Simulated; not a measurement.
# NaVO3, PBE +U: a self-consistent calculation at fixed positions

Program: an electronic-structure code (development build), plane waves with its own PAW datasets. The cell is a known structure type with other elements put in, then strained and with its atoms displaced. It was generated, and needn't be a real material.

## Input

Lengths are in Å, energies in eV and positions fractional. Keys for the starting density, mixing and convergence are left out.

```yaml
crystal:
  lattice:
    - [3.758131, 0.040305, 0.016236]
    - [0.040305, 3.758064, 0.045587]
    - [0.016236, 0.045587, 3.754718]
  atoms:
    - { symbol: Na, position: [0.989867, 0.017543, 0.979729] }
    - { symbol: V, position: [0.532287, 0.475419, 0.487067] }
    - { symbol: O, position: [0.48582, 0.446725, 0.977294] }
    - { symbol: O, position: [0.014263, 0.491835, 0.499725] }
    - { symbol: O, position: [0.489429, 0.006856, 0.512709] }
kpoints:
  mp_grid: { grid: [5, 5, 5], shift: [0.0, 0.0, 0.0] }
magnetization:
  spin_polarized: true
scf:
  occupations: { method: fermi_dirac }
hamiltonian:
  pseudopotentials: { kind: paw }
  xc: pbe
  hubbard:
    projectors: all-electron-ortho-atomic
    sites: [{ species: V, l: d, u_eff: 5.27 }]
basis:
  ecutwfc: 420
```

## Result

- Free energy: -6098.4218 eV per cell, -1219.6844 eV per atom (its zero depends on the PAW datasets)
- Energy extrapolated to zero smearing: -6098.4191 eV per cell
- Valence electrons: 40
- k-points at the start of the run: 63
- Spin: collinear, with every site's spin moment under 0.01 μB

Electrons near each atom are the smooth valence density's integral over a sphere (radii in Å: Na 1.40, V 1.40, O 0.95). The spheres may overlap, only waves up to 11 Å⁻¹ are summed, and the values aren't ionic charges.

| Atom | Electrons |
|---|---|
| Na 1 | 8.32 |
| V 2 | 13.77 |
| O 3 | 5.72 |
| O 4 | 5.72 |
| O 5 | 5.73 |

Eigenvalues of the Hubbard occupation matrices (spin up; spin down):

- V 2 3d: 0.26 0.28 0.29 0.36 0.37; 0.26 0.28 0.29 0.36 0.37

Long-wave Fourier components of the smooth valence density, as the integral over the cell of the density times exp(-iG·r), in electrons:

| h k l | d, Å | Re | Im |
|---|---|---|---|
| 1 0 0 | 3.757 | -6.87 | 1.11 |
| 0 1 0 | 3.757 | -6.71 | -4.39 |
| 0 0 1 | 3.754 | -7.09 | 1.29 |
| 0 1 1 | 2.688 | 9.85 | 0.67 |
| 1 1 0 | 2.685 | 9.19 | 1.10 |
| 1 0 1 | 2.667 | 9.48 | -0.38 |
| 1 0 -1 | 2.645 | 9.15 | -1.29 |
| 1 -1 0 | 2.629 | 8.84 | -2.38 |
| 0 1 -1 | 2.624 | 9.32 | -1.65 |
| 1 1 1 | 2.208 | 9.24 | 1.78 |
| 1 -1 -1 | 2.165 | 9.83 | 1.77 |
| 1 1 -1 | 2.160 | 9.39 | 0.92 |
| 1 -1 1 | 2.142 | 9.43 | 2.66 |
| 2 0 0 | 1.879 | 18.0 | -1.02 |

This state isn't known to be the ground state.
